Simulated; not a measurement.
# Si2Tb, PBE +U: a self-consistent calculation at fixed positions

Program: an electronic-structure code (development build), plane waves with its own PAW datasets. The cell is a known structure type with other elements put in, then strained and with its atoms displaced. It was generated, and needn't be a real material.

## Input

Lengths are in Å, energies in eV and positions fractional. Keys for the starting density, mixing and convergence are left out.

```yaml
crystal:
  lattice:
    - [3.818938, -0.020365, 0.048426]
    - [-1.927106, 3.358695, -0.03227]
    - [0.052073, -0.010005, 4.153033]
  atoms:
    - { symbol: Si, position: [0.334369, 0.650905, 0.523995], spin: 0.6 }
    - { symbol: Si, position: [0.667955, 0.340557, 0.501643], spin: 0.6 }
    - { symbol: Tb, position: [0.968919, 0.965144, 0.009419], spin: 0.21 }
kpoints:
  mp_grid: { grid: [5, 5, 4], shift: [0.5, 0.0, 0.5] }
magnetization:
  spin_polarized: true
scf:
  occupations: { method: fermi_dirac }
hamiltonian:
  pseudopotentials: { kind: paw }
  xc: pbe
  hubbard:
    projectors: all-electron-ortho-atomic
    sites: [{ species: Tb, l: f, u_eff: 2.95 }]
basis:
  ecutwfc: 420
```

## Result

- Free energy: -11216.2494 eV per cell, -3738.7498 eV per atom (its zero depends on the PAW datasets)
- Valence electrons: 27
- Spin: collinear
- Total spin moment of the cell: about 5.8 μB

Electrons near each atom are the smooth valence density's integral over a sphere (radii in Å: Si 1.40, Tb 1.40). The spheres may overlap, only waves up to 11 Å⁻¹ are summed, and the values aren't ionic charges. The spin moments are the program's own, from other spheres that don't overlap.

| Atom | Electrons | Spin moment, μB |
|---|---|---|
| Si 1 | 3.96 | -0.03 |
| Si 2 | 3.95 | -0.03 |
| Tb 3 | 16.86 | 5.92 |

Eigenvalues of the Hubbard occupation matrices (spin up; spin down):

- Tb 3 4f: 1.00 1.00 1.00 1.00 1.00 1.00 1.00; 0.01 0.01 0.02 0.02 0.03 0.06 0.99

Long-wave Fourier components of the smooth valence density, as its integral over the cell times exp(-iG·r), in electrons:

| h k l | d, Å | Re | Im |
|---|---|---|---|
| 0 0 1 | 4.152 | 9.98 | -0.50 |
| 0 1 0 | 3.348 | 10.5 | 2.69 |
| 1 -1 0 | 3.332 | 11.2 | -0.25 |
| 1 0 0 | 3.302 | 10.7 | 2.43 |
| 1 -1 1 | 2.630 | 10.7 | -0.91 |
| 0 1 -1 | 2.612 | 10.7 | 2.89 |
| 1 0 1 | 2.609 | 10.8 | 1.31 |
| 0 1 1 | 2.601 | 10.7 | 1.57 |
| 1 -1 -1 | 2.568 | 10.6 | 0.38 |
| 1 0 -1 | 2.560 | 10.2 | 2.55 |
| 0 0 2 | 2.076 | 8.06 | -0.97 |
| 1 -2 0 | 1.936 | 6.96 | -1.73 |
| 1 1 0 | 1.918 | 6.47 | 2.87 |
| 2 -1 0 | 1.909 | 6.88 | 1.22 |

This state isn't known to be the ground state. An open f shell has many self-consistent states, and a run often ends in a higher one.
